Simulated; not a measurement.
# Tb3Pt4Ga4, a composed functional: a self-consistent calculation at fixed positions

Program: an electronic-structure code (development build), plane waves with its own PAW datasets. The cell is a crystal's, with a point defect. It was generated, and needn't be a real material.

## Input

Lengths are in Å, energies in eV and positions fractional. Keys for the starting density, mixing and convergence are left out.

```yaml
crystal:
  lattice:
    - [6.780303, 0.011729, 0.001727]
    - [0.007492, 4.337946, 0.016675]
    - [0.001911, 0.028889, 7.501167]
  atoms:
    - { symbol: Tb, position: [0.975749, 0.240843, 0.692939] }
    - { symbol: Tb, position: [0.527568, 0.751913, 0.198426] }
    - { symbol: Tb, position: [0.021096, 0.764562, 0.303635] }
    - { symbol: Pt, position: [0.223719, 0.247501, 0.106064] }
    - { symbol: Pt, position: [0.284327, 0.73625, 0.605417] }
    - { symbol: Pt, position: [0.706841, 0.266554, 0.396253] }
    - { symbol: Pt, position: [0.791863, 0.751929, 0.894158] }
    - { symbol: Ga, position: [0.336443, 0.232142, 0.413027] }
    - { symbol: Ga, position: [0.187238, 0.749162, 0.903585] }
    - { symbol: Ga, position: [0.828432, 0.259169, 0.087016] }
    - { symbol: Ga, position: [0.676125, 0.746915, 0.583944] }
kpoints:
  mp_grid: { grid: [3, 4, 3], shift: [0.5, 0.0, 0.0] }
magnetization:
  spin_polarized: false
scf:
  occupations: { method: fermi_dirac }
  lower_state_search: standard
hamiltonian:
  pseudopotentials: { kind: paw }
  xc: { exchange: r2scan, correlation: pbe }
basis:
  ecutwfc: 500
```

## Result

- Free energy: -95157.7704 eV per cell, -8650.7064 eV per atom (its zero depends on the PAW datasets)
- Energy extrapolated to zero smearing: -95157.5965 eV per cell
- Valence electrons: 181
- k-points at the start of the run: 19
- Spin: not polarised

Electrons near each atom are the smooth valence density's integral over a sphere (radii in Å: Tb 1.40, Pt 1.40, Ga 1.40). The spheres may overlap, only waves up to 11 Å⁻¹ are summed, and the values aren't ionic charges.

| Atom | Electrons |
|---|---|
| Tb 1 | 16.87 |
| Tb 2 | 16.91 |
| Tb 3 | 16.88 |
| Pt 4 | 17.15 |
| Pt 5 | 17.16 |
| Pt 6 | 17.31 |
| Pt 7 | 17.16 |
| Ga 8 | 12.37 |
| Ga 9 | 12.30 |
| Ga 10 | 12.30 |
| Ga 11 | 12.28 |

Long-wave Fourier components of the smooth valence density, as its integral over the cell times exp(-iG·r), in electrons:

| h k l | d, Å | Re | Im |
|---|---|---|---|
| 0 0 1 | 7.501 | -6.92 | -15.9 |
| 1 0 0 | 6.780 | 14.5 | 2.65 |
| 1 0 1 | 5.031 | 11.9 | 15.7 |
| 1 0 -1 | 5.029 | 13.7 | -15.7 |
| 0 1 0 | 4.338 | 0.38 | 14.5 |
| 0 1 1 | 3.768 | -14.9 | 3.22 |
| 0 0 2 | 3.751 | -0.96 | -7.89 |
| 0 1 -1 | 3.743 | 15.4 | 5.00 |
| 1 1 0 | 3.660 | 3.42 | -13.1 |
| 1 -1 0 | 3.648 | -0.11 | 9.30 |
| 2 0 0 | 3.390 | -29.8 | -0.86 |
| 1 1 1 | 3.298 | -0.82 | -0.54 |
| 1 -1 -1 | 3.289 | 22.8 | 8.33 |
| 1 0 2 | 3.283 | -21.0 | 5.63 |

This state isn't known to be the ground state.
